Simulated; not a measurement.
# Rh9Fe9, PBE: a self-consistent calculation at fixed positions

Program: an electronic-structure code (development build), plane waves with its own PAW datasets. The cell is a slab in vacuum. It was generated, and needn't be a real material.

## Input

Lengths are in Å, energies in eV and positions fractional. Keys for the starting density, mixing and convergence are left out.

```yaml
crystal:
  lattice:
    - [3.149929, 0.0, 0.0]
    - [0.133827, 3.044743, 0.0]
    - [0.0, 0.0, 38.965535]
  atoms:
    - { symbol: Rh, position: [0.439862, 0.585647, 0.016722] }
    - { symbol: Rh, position: [0.407658, 0.545685, 0.097509] }
    - { symbol: Rh, position: [0.39313, 0.496977, 0.169833] }
    - { symbol: Rh, position: [0.294675, 0.459768, 0.249161] }
    - { symbol: Rh, position: [0.281915, 0.553449, 0.313651] }
    - { symbol: Rh, position: [0.130567, 0.55732, 0.39579] }
    - { symbol: Rh, position: [0.176847, 0.517459, 0.46501] }
    - { symbol: Rh, position: [0.112859, 0.506159, 0.536602] }
    - { symbol: Rh, position: [0.020638, 0.50581, 0.611074] }
    - { symbol: Fe, position: [0.965466, 0.999236, 0.05655] }
    - { symbol: Fe, position: [0.875785, 0.92098, 0.131422] }
    - { symbol: Fe, position: [0.990919, 0.081258, 0.205614] }
    - { symbol: Fe, position: [0.749535, 0.029033, 0.273805] }
    - { symbol: Fe, position: [0.734975, 0.081111, 0.363919] }
    - { symbol: Fe, position: [0.687575, 0.030425, 0.431829] }
    - { symbol: Fe, position: [0.623525, 0.938744, 0.502716] }
    - { symbol: Fe, position: [0.540528, 0.074452, 0.575031] }
    - { symbol: Fe, position: [0.523138, 0.996976, 0.64827] }
kpoints:
  mp_grid: { grid: [6, 6, 1], shift: [0.0, 0.5, 0.0] }
magnetization:
  spin_polarized: false
scf:
  occupations: { method: fermi_dirac }
  lower_state_search: "off"
hamiltonian:
  pseudopotentials: { kind: paw }
  xc: pbe
basis:
  ecutwfc: 420
```

## Result

- Free energy: -97936.6479 eV per cell, -5440.9249 eV per atom (its zero depends on the PAW datasets)
- Energy extrapolated to zero smearing: -97935.7572 eV per cell
- Valence electrons: 297
- k-points at the start of the run: 18
- Spin: not polarised

Electrons near each atom are the smooth valence density's integral over a sphere (radii in Å: Rh 1.40, Fe 1.40). The spheres may overlap, only waves up to 11 Å⁻¹ are summed, and the values aren't ionic charges.

| Atom | Electrons |
|---|---|
| Rh 1 | 15.91 |
| Rh 2 | 16.31 |
| Rh 3 | 16.34 |
| Rh 4 | 16.69 |
| Rh 5 | 16.10 |
| Rh 6 | 16.47 |
| Rh 7 | 16.41 |
| Rh 8 | 16.36 |
| Rh 9 | 16.25 |
| Fe 10 | 15.52 |
| Fe 11 | 15.88 |
| Fe 12 | 15.89 |
| Fe 13 | 16.25 |
| Fe 14 | 15.73 |
| Fe 15 | 15.95 |
| Fe 16 | 15.89 |
| Fe 17 | 15.79 |
| Fe 18 | 15.27 |

Long-wave Fourier components of the smooth valence density, as the integral over the cell of the density times exp(-iG·r), in electrons:

| h k l | d, Å | Re | Im |
|---|---|---|---|
| 0 0 1 | 38.965 | -64.0 | -105 |
| 0 0 2 | 19.483 | 33.1 | -53.0 |
| 0 0 3 | 12.989 | -5.46 | 1.17 |
| 0 0 4 | 9.741 | -10.7 | -19.8 |
| 0 0 5 | 7.793 | 14.3 | -26.5 |
| 0 0 6 | 6.494 | -7.84 | 5.58 |
| 0 0 7 | 5.566 | 0.98 | -4.27 |
| 0 0 8 | 4.871 | 17.5 | -22.6 |
| 0 0 9 | 4.330 | -8.79 | -2.40 |
| 0 0 10 | 3.897 | -2.97 | -2.34 |
| 0 0 11 | 3.542 | 15.0 | -12.6 |
| 0 0 12 | 3.247 | -3.74 | -9.88 |
| 1 0 0 | 3.147 | -6.98 | -6.76 |
| 1 0 1 | 3.137 | -4.24 | -17.7 |

This state isn't known to be the ground state. Spin polarisation was switched off, and a magnetic state may lie much lower.
